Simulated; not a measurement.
# RuMn3N, PBE +U with spin-orbit coupling: a self-consistent calculation at fixed positions

Program: an electronic-structure code (development build), plane waves with its own PAW datasets. The cell is a known structure type with other elements put in, at an estimated volume. It was generated, and needn't be a real material.

## Input

Lengths are in Å, energies in eV and positions fractional. Keys for the starting density, mixing and convergence are left out.

```yaml
crystal:
  lattice:
    - [3.94808619, 0.0, 0.0]
    - [0.0, 3.94808619, 0.0]
    - [0.0, 0.0, 3.94808619]
  atoms:
    - { symbol: Ru, position: [0.0, 0.0, 0.0], spin: 2, spin_axis: [0.17917, -0.661, 0.72868] }
    - { symbol: Mn, position: [0.0, 0.5, 0.5], spin: 4.5, spin_axis: [0.17917, -0.661, 0.72868] }
    - { symbol: Mn, position: [0.5, 0.0, 0.5], spin: 4.5, spin_axis: [0.17917, -0.661, 0.72868] }
    - { symbol: Mn, position: [0.5, 0.5, 0.0], spin: 4.5, spin_axis: [0.17917, -0.661, 0.72868] }
    - { symbol: "N", position: [0.5, 0.5, 0.5] }
kpoints:
  mp_grid: { grid: [5, 5, 5], shift: [0.5, 0.5, 0.5] }
magnetization:
  noncollinear: true
  spin_orbit: true
scf:
  occupations: { method: fermi_dirac }
hamiltonian:
  pseudopotentials: { kind: paw_fr }
  xc: pbe
  hubbard:
    projectors: all-electron-ortho-atomic
    sites:
      - { species: Mn, l: d, u: 5.21, j: 0.69 }
      - { species: Ru, l: d, u: 2.97, j: 0.47 }
basis:
  ecutwfc: 420
```

## Result

- Free energy: -17953.1255 eV per cell, -3590.6251 eV per atom (its zero depends on the PAW datasets)
- Energy extrapolated to zero smearing: -17953.1091 eV per cell
- Valence electrons: 66
- k-points at the start of the run: 63
- Spin: spinor wavefunctions
- Total spin moment of the cell: about (1.5, -1.5, 1.6) μB

Electrons near each atom are the smooth valence density's integral over a sphere (radii in Å: Ru 1.40, Mn 1.40, N 1.02). The spheres may overlap, only waves up to 11 Å⁻¹ are summed, and the values aren't ionic charges. The spin moments are the program's own, under a smooth weight round each atom that overlaps its neighbours', so an atom can show some of a neighbour's spin and they needn't add up to the total.

| Atom | Electrons | Spin moment (x, y, z), μB |
|---|---|---|
| Ru 1 | 15.22 | 0.47, -0.47, 0.48 |
| Mn 2 | 14.76 | -2.69, -1.77, 1.80 |
| Mn 3 | 14.76 | 1.82, 2.65, 1.80 |
| Mn 4 | 14.76 | 1.81, -1.84, -2.63 |
| N 5 | 5.21 | 0.05, -0.05, 0.05 |

Eigenvalues of the Hubbard occupation matrices (spin and orbital together):

- Ru 1 4d: 0.37 0.45 0.84 0.85 0.86 0.89 0.89 0.89 0.92 0.93
- Mn 2 3d: 0.07 0.07 0.08 0.09 0.30 0.84 0.97 0.98 0.98 0.99
- Mn 3 3d: 0.07 0.07 0.08 0.09 0.30 0.84 0.97 0.98 0.98 0.99
- Mn 4 3d: 0.07 0.07 0.08 0.09 0.30 0.84 0.97 0.98 0.98 0.99

Long-wave Fourier components of the smooth valence density, as its integral over the cell times exp(-iG·r), in electrons:

| h k l | d, Å | Re | Im |
|---|---|---|---|
| 0 0 1 | 3.948 | -3.93 | 0.00 |
| 0 1 0 | 3.948 | -3.93 | 0.00 |
| 1 0 0 | 3.948 | -3.93 | 0.00 |
| 0 1 1 | 2.792 | 2.40 | 0.00 |
| 0 1 -1 | 2.792 | 2.40 | 0.00 |
| 1 0 1 | 2.792 | 2.40 | 0.00 |
| 1 0 -1 | 2.792 | 2.40 | 0.00 |
| 1 1 0 | 2.792 | 2.40 | 0.00 |
| 1 -1 0 | 2.792 | 2.40 | 0.00 |
| 1 1 1 | 2.279 | 29.8 | 0.00 |
| 1 1 -1 | 2.279 | 29.8 | 0.00 |
| 1 -1 1 | 2.279 | 29.8 | 0.00 |
| 1 -1 -1 | 2.279 | 29.8 | 0.00 |
| 0 0 2 | 1.974 | 30.0 | 0.00 |

This state isn't known to be the ground state.
